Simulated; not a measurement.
# Mg2Zn2Ag4K4H4, r2SCAN: a self-consistent calculation at fixed positions

Program: an electronic-structure code (development build), plane waves with its own PAW datasets. The cell is a stack of two films. It was generated, and needn't be a real material.

## Input

Lengths are in Å, energies in eV and positions fractional. Keys for the starting density, mixing and convergence are left out.

```yaml
crystal:
  lattice:
    - [6.197555, 0.008556, -0.022409]
    - [0.00605, 4.251006, -0.005386]
    - [-0.047652, -0.016197, 12.941292]
  atoms:
    - { symbol: Mg, position: [0.693185, 0.198285, 0.113572] }
    - { symbol: Mg, position: [0.169584, 0.673636, 0.332032] }
    - { symbol: Zn, position: [0.183667, 0.146629, 0.132071] }
    - { symbol: Zn, position: [0.737376, 0.671752, 0.308083] }
    - { symbol: Ag, position: [0.962382, 0.526731, 0.12282] }
    - { symbol: Ag, position: [0.417702, 0.173585, 0.314177] }
    - { symbol: Ag, position: [0.454201, 0.696529, 0.089392] }
    - { symbol: Ag, position: [0.9178, 0.150288, 0.280577] }
    - { symbol: K, position: [0.931493, 0.094778, 0.483419] }
    - { symbol: K, position: [0.34445, 0.59308, 0.587987] }
    - { symbol: K, position: [0.899146, 0.079782, 0.715922] }
    - { symbol: K, position: [0.387215, 0.597632, 0.87591] }
    - { symbol: H, position: [0.404313, 0.055743, 0.481652] }
    - { symbol: H, position: [0.88299, 0.503904, 0.628619] }
    - { symbol: H, position: [0.367203, 0.039601, 0.749084] }
    - { symbol: H, position: [0.865496, 0.577876, 0.884353] }
kpoints:
  mp_grid: { grid: [3, 4, 2], shift: [0.5, 0.0, 0.0] }
magnetization:
  spin_polarized: false
scf:
  occupations: { method: fermi_dirac }
  lower_state_search: "off"
hamiltonian:
  pseudopotentials: { kind: paw }
  xc: r2scan
basis:
  ecutwfc: 500
```

## Result

- Free energy: -47149.1571 eV per cell, -2946.8223 eV per atom (its zero depends on the PAW datasets)
- Energy extrapolated to zero smearing: -47149.1162 eV per cell
- Valence electrons: 160
- k-points at the start of the run: 14
- Spin: not polarised

Electrons near each atom are the smooth valence density's integral over a sphere (radii in Å: Mg 1.40, Zn 1.40, Ag 1.40, K 1.40, H 0.66). The spheres may overlap, only waves up to 11 Å⁻¹ are summed, and the values aren't ionic charges.

| Atom | Electrons |
|---|---|
| Mg 1 | 9.38 |
| Mg 2 | 9.07 |
| Zn 3 | 11.67 |
| Zn 4 | 11.38 |
| Ag 5 | 18.44 |
| Ag 6 | 18.08 |
| Ag 7 | 18.13 |
| Ag 8 | 18.50 |
| K 9 | 7.97 |
| K 10 | 7.85 |
| K 11 | 7.87 |
| K 12 | 7.85 |
| H 13 | 0.60 |
| H 14 | 0.64 |
| H 15 | 0.61 |
| H 16 | 0.55 |

Long-wave Fourier components of the smooth valence density, as its integral over the cell times exp(-iG·r), in electrons:

| h k l | d, Å | Re | Im |
|---|---|---|---|
| 0 0 1 | 12.941 | 12.0 | -72.1 |
| 0 0 2 | 6.471 | -28.6 | -19.2 |
| 1 0 0 | 6.197 | 7.85 | -2.76 |
| 1 0 -1 | 5.606 | -12.0 | 6.81 |
| 1 0 1 | 5.574 | -3.19 | -9.74 |
| 1 0 -2 | 4.492 | -13.1 | -0.97 |
| 1 0 2 | 4.459 | -11.4 | -16.0 |
| 0 0 3 | 4.314 | 8.52 | -12.3 |
| 0 1 0 | 4.251 | -3.60 | -8.24 |
| 0 1 -1 | 4.042 | -2.88 | 10.8 |
| 0 1 1 | 4.036 | -29.6 | 5.79 |
| 0 1 -2 | 3.557 | -12.8 | 5.12 |
| 1 0 -3 | 3.553 | -10.5 | 2.94 |
| 0 1 2 | 3.549 | -11.3 | 26.8 |

This state isn't known to be the ground state.
